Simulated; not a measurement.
# Pb2Bi2Br2O4, HSE06: a self-consistent calculation at fixed positions

Program: an electronic-structure code (development build), plane waves with its own PAW datasets. The cell is a known structure type with other elements put in, at an estimated volume. It was generated, and needn't be a real material.

## Input

Lengths are in Å, energies in eV and positions fractional. Keys for the starting density, mixing and convergence are left out.

```yaml
crystal:
  lattice:
    - [-5.667302, 0.0, 0.0]
    - [0.0, -5.614929, 0.0]
    - [2.833651, 0.0, 6.256995]
  atoms:
    - { symbol: Pb, position: [0.385, 0.75, 0.77] }
    - { symbol: Pb, position: [0.615, 0.25, 0.23] }
    - { symbol: Bi, position: [0.09, 0.75, 0.18] }
    - { symbol: Bi, position: [0.91, 0.25, 0.82] }
    - { symbol: Br, position: [0.75, 0.75, 0.5] }
    - { symbol: Br, position: [0.25, 0.25, 0.5] }
    - { symbol: O, position: [0.75, 0.0, 0.0] }
    - { symbol: O, position: [0.25, 0.5, 0.0] }
    - { symbol: O, position: [0.25, 0.0, 0.0] }
    - { symbol: O, position: [0.75, 0.5, 0.0] }
kpoints:
  mp_grid: { grid: [3, 2, 2], shift: [0, 0, 0] }
magnetization:
  spin_polarized: false
scf:
  occupations: { method: fermi_dirac, width: 0.0119 }
hamiltonian:
  pseudopotentials: { kind: paw }
  xc: hse06
basis:
  ecutwfc: 420
```

## Result

The hybrid ran on the mesh above. Its free energy and density were then corrected to a 4×3×3 mesh, by adding the change that a PBE run showed between the two meshes.

- Free energy: -56460.5628 eV per cell, -5646.0563 eV per atom (its zero depends on the PAW datasets)
- Valence electrons: 96
- k-points at the start of the run: 8
- Spin: not polarised

Electrons near each atom are the smooth valence density's integral over a sphere (radii in Å: Pb 1.40, Bi 1.40, Br 1.40, O 0.95). The spheres may overlap, only waves up to 11 Å⁻¹ are summed, and the values aren't ionic charges.

| Atom | Electrons |
|---|---|
| Pb 1 | 11.82 |
| Pb 2 | 11.82 |
| Bi 3 | 12.62 |
| Bi 4 | 12.62 |
| Br 5 | 6.12 |
| Br 6 | 6.12 |
| O 7 | 5.65 |
| O 8 | 5.65 |
| O 9 | 5.65 |
| O 10 | 5.65 |

Long-wave Fourier components of the smooth valence density, as the integral over the cell of the density times exp(-iG·r), in electrons:

| h k l | d, Å | Re | Im |
|---|---|---|---|
| 0 0 1 | 6.257 | 24.7 | 0.00 |
| 1 0 0 | 5.163 | 3.13 | 0.00 |
| 1 0 -1 | 5.163 | 3.13 | 0.00 |
| 0 1 1 | 4.179 | -0.72 | 0.00 |
| 0 1 -1 | 4.179 | 0.72 | 0.00 |
| 1 1 0 | 3.800 | 14.3 | 0.00 |
| 1 1 -1 | 3.800 | -14.3 | 0.00 |
| 1 -1 0 | 3.800 | -14.3 | 0.00 |
| 1 -1 -1 | 3.800 | 14.3 | 0.00 |
| 1 0 1 | 3.359 | 7.12 | 0.00 |
| 1 0 -2 | 3.359 | 7.12 | 0.00 |
| 0 0 2 | 3.128 | -0.72 | 0.00 |
| 1 1 1 | 2.883 | 32.0 | 0.00 |
| 1 1 -2 | 2.883 | -32.0 | 0.00 |

This state isn't known to be the ground state.
